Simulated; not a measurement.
# Sb2Ni2O2C2, r2SCAN +U: a self-consistent calculation at fixed positions

Program: an electronic-structure code (development build), plane waves with its own PAW datasets. The cell is a known structure type with other elements put in, then strained and with its atoms displaced. It was generated, and needn't be a real material.

## Input

Lengths are in Å, energies in eV and positions fractional. Keys for the starting density, mixing and convergence are left out.

```yaml
crystal:
  lattice:
    - [3.717062, -0.02149, -0.046954]
    - [-0.02149, 3.797469, -0.007814]
    - [-0.093998, -0.015642, 7.570927]
  atoms:
    - { symbol: Sb, position: [0.263638, 0.262067, 0.145453] }
    - { symbol: Sb, position: [0.74009, 0.753598, 0.852924] }
    - { symbol: Ni, position: [0.775876, 0.241641, 0.494836] }
    - { symbol: Ni, position: [0.262625, 0.757839, 0.514955] }
    - { symbol: O, position: [0.774985, 0.256849, 0.021352] }
    - { symbol: O, position: [0.256475, 0.741536, 0.000736] }
    - { symbol: C, position: [0.240277, 0.263507, 0.621493] }
    - { symbol: C, position: [0.763441, 0.759437, 0.376369] }
kpoints:
  mp_grid: { grid: [5, 5, 3], shift: [0.5, 0.5, 0.0] }
magnetization:
  spin_polarized: true
scf:
  occupations: { method: fermi_dirac, width: 0.0131 }
hamiltonian:
  pseudopotentials: { kind: paw }
  xc: r2scan
  hubbard:
    projectors: all-electron-ortho-atomic
    sites: [{ species: Ni, l: d, u_eff: 3.62 }]
basis:
  ecutwfc: 500
```

## Result

- Free energy: -26317.6506 eV per cell, -3289.7063 eV per atom (its zero depends on the PAW datasets)
- Energy extrapolated to zero smearing: -26317.6500 eV per cell
- Valence electrons: 86
- k-points at the start of the run: 38
- Spin: collinear, with every site's spin moment under 0.01 μB

Electrons near each atom are the smooth valence density's integral over a sphere (radii in Å: Sb 1.40, Ni 1.38, O 0.95, C 1.06). The spheres may overlap, only waves up to 11 Å⁻¹ are summed, and the values aren't ionic charges.

| Atom | Electrons |
|---|---|
| Sb 1 | 13.12 |
| Sb 2 | 12.93 |
| Ni 3 | 18.01 |
| Ni 4 | 17.96 |
| O 5 | 5.80 |
| O 6 | 5.79 |
| C 7 | 3.50 |
| C 8 | 3.44 |

Long-wave Fourier components of the smooth valence density, as its integral over the cell times exp(-iG·r), in electrons:

| h k l | d, Å | Re | Im |
|---|---|---|---|
| 0 0 1 | 7.569 | -11.8 | 0.29 |
| 0 1 0 | 3.797 | 0.43 | 0.02 |
| 0 0 2 | 3.784 | 33.8 | -3.26 |
| 1 0 0 | 3.716 | 0.71 | -0.20 |
| 0 1 -1 | 3.400 | 11.9 | -0.50 |
| 0 1 1 | 3.388 | -16.2 | 0.60 |
| 1 0 -1 | 3.369 | 7.38 | 0.11 |
| 1 0 1 | 3.303 | -10.8 | -0.15 |
| 0 1 -2 | 2.686 | 18.1 | -1.23 |
| 1 0 -2 | 2.685 | 23.4 | -0.74 |
| 0 1 2 | 2.675 | -16.1 | 0.76 |
| 1 -1 0 | 2.671 | -13.8 | 4.85 |
| 1 1 0 | 2.641 | 13.9 | -2.53 |
| 1 0 2 | 2.619 | -19.1 | 0.11 |

This state isn't known to be the ground state.
